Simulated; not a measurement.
# Cu2CaS2, r2SCAN +U: a self-consistent calculation at fixed positions

Program: an electronic-structure code (development build), plane waves with its own PAW datasets. The cell matches entry 4001658 of the Crystallography Open Database, at 1.020 times its volume per atom.

## Input

Lengths are in Å, energies in eV and positions fractional. Keys for the starting density, mixing and convergence are left out.

```yaml
crystal:
  lattice:
    - [3.96648997, 0.0, 0.0]
    - [-1.98324498, 3.43508099, 0.0]
    - [0.0, 0.0, 6.56685636]
  atoms:
    - { symbol: Cu, position: [0.3333, 0.6667, 0.37649] }
    - { symbol: Cu, position: [0.6667, 0.3333, 0.62351] }
    - { symbol: Ca, position: [0.0, 0.0, 0.0] }
    - { symbol: S, position: [0.3333, 0.6667, 0.7463] }
    - { symbol: S, position: [0.6667, 0.3333, 0.2537] }
kpoints:
  mp_grid: { grid: [5, 5, 3], shift: [0.0, 0.0, 0.5] }
magnetization:
  spin_polarized: true
scf:
  occupations: { method: fermi_dirac }
hamiltonian:
  pseudopotentials: { kind: paw }
  xc: r2scan
  hubbard:
    projectors: all-electron-ortho-atomic
    sites: [{ species: Cu, l: d, u: 4.71, j: 0.68 }]
basis:
  ecutwfc: 500
```

## Result

- Free energy: -16900.7525 eV per cell, -3380.1505 eV per atom (its zero depends on the PAW datasets)
- Energy extrapolated to zero smearing: -16900.7525 eV per cell
- Valence electrons: 60
- k-points at the start of the run: 24
- Spin: collinear, with every site's spin moment under 0.01 μB

Electrons near each atom are the smooth valence density's integral over a sphere (radii in Å: Cu 1.40, Ca 1.40, S 1.32). The spheres may overlap, only waves up to 11 Å⁻¹ are summed, and the values aren't ionic charges.

| Atom | Electrons |
|---|---|
| Cu 1 | 18.54 |
| Cu 2 | 18.54 |
| Ca 3 | 8.47 |
| S 4 | 5.49 |
| S 5 | 5.49 |

Long-wave Fourier components of the smooth valence density, as its integral over the cell times exp(-iG·r), in electrons:

| h k l | d, Å | Re | Im |
|---|---|---|---|
| 0 0 1 | 6.567 | -17.2 | 0.00 |
| 1 -1 0 | 3.435 | -12.5 | 0.00 |
| 1 0 0 | 3.435 | -12.5 | 0.00 |
| 0 1 0 | 3.435 | -12.5 | 0.00 |
| 0 0 2 | 3.283 | 0.43 | 0.00 |
| 1 -1 1 | 3.044 | 29.3 | 0.00 |
| 1 -1 -1 | 3.044 | 3.04 | 0.00 |
| 0 1 1 | 3.044 | 29.3 | 0.00 |
| 0 1 -1 | 3.044 | 3.03 | 0.00 |
| 1 0 1 | 3.044 | 3.03 | 0.00 |
| 1 0 -1 | 3.044 | 29.3 | 0.00 |
| 1 -1 2 | 2.373 | -16.6 | 0.00 |
| 1 -1 -2 | 2.373 | 28.2 | 0.00 |
| 0 1 2 | 2.373 | -16.6 | 0.00 |

This state isn't known to be the ground state.
